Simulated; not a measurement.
# O2LaAg3, PBEsol: a self-consistent calculation at fixed positions

Program: an electronic-structure code (development build), plane waves with its own PAW datasets. The cell is a known structure type with other elements put in, then strained and with its atoms displaced. It was generated, and needn't be a real material.

## Input

Lengths are in Å, energies in eV and positions fractional. Keys for the starting density, mixing and convergence are left out.

```yaml
crystal:
  lattice:
    - [2.700988, 4.553653, -0.060381]
    - [-2.561852, 4.473322, 0.068652]
    - [-0.104827, 0.00388, 4.245904]
  atoms:
    - { symbol: O, position: [0.323652, 0.360571, 0.982707] }
    - { symbol: O, position: [0.64604, 0.680082, 0.988918] }
    - { symbol: La, position: [0.008043, 0.998563, 0.98355] }
    - { symbol: Ag, position: [0.497083, 0.520684, 0.512891] }
    - { symbol: Ag, position: [0.500263, 0.991182, 0.514355] }
    - { symbol: Ag, position: [0.016718, 0.488533, 0.506535] }
kpoints:
  mp_grid: { grid: [4, 4, 4], shift: [0.5, 0.5, 0.0] }
magnetization:
  spin_polarized: false
scf:
  occupations: { method: fermi_dirac }
  lower_state_search: "off"
hamiltonian:
  pseudopotentials: { kind: paw }
  xc: pbesol
basis:
  ecutwfc: 420
```

## Result

- Free energy: -29846.7257 eV per cell, -4974.4543 eV per atom (its zero depends on the PAW datasets)
- Energy extrapolated to zero smearing: -29846.6832 eV per cell
- Valence electrons: 80
- k-points at the start of the run: 32
- Spin: not polarised

Electrons near each atom are the smooth valence density's integral over a sphere (radii in Å: O 0.95, La 1.40, Ag 1.40). The spheres may overlap, only waves up to 11 Å⁻¹ are summed, and the values aren't ionic charges.

| Atom | Electrons |
|---|---|
| O 1 | 5.39 |
| O 2 | 5.39 |
| La 3 | 8.04 |
| Ag 4 | 18.21 |
| Ag 5 | 18.22 |
| Ag 6 | 18.16 |

Long-wave Fourier components of the smooth valence density, as its integral over the cell times exp(-iG·r), in electrons:

| h k l | d, Å | Re | Im |
|---|---|---|---|
| 1 0 0 | 4.604 | -14.8 | -2.82 |
| 1 1 0 | 4.512 | -13.7 | -2.21 |
| 0 1 0 | 4.482 | -14.5 | 2.55 |
| 0 0 1 | 4.242 | -29.0 | 4.78 |
| 1 0 -1 | 3.186 | 12.3 | 2.58 |
| 0 1 1 | 3.150 | 12.2 | -1.19 |
| 1 1 1 | 3.095 | 13.1 | 1.11 |
| 1 1 -1 | 3.086 | 13.0 | 2.22 |
| 1 0 1 | 3.057 | 12.3 | -0.72 |
| 0 1 -1 | 3.016 | 11.7 | -0.34 |
| 2 1 0 | 2.646 | -0.18 | 3.42 |
| 1 -1 0 | 2.628 | -0.42 | 5.88 |
| 1 2 0 | 2.577 | -0.13 | 0.56 |
| 2 0 0 | 2.302 | 28.9 | -2.53 |

This state isn't known to be the ground state.
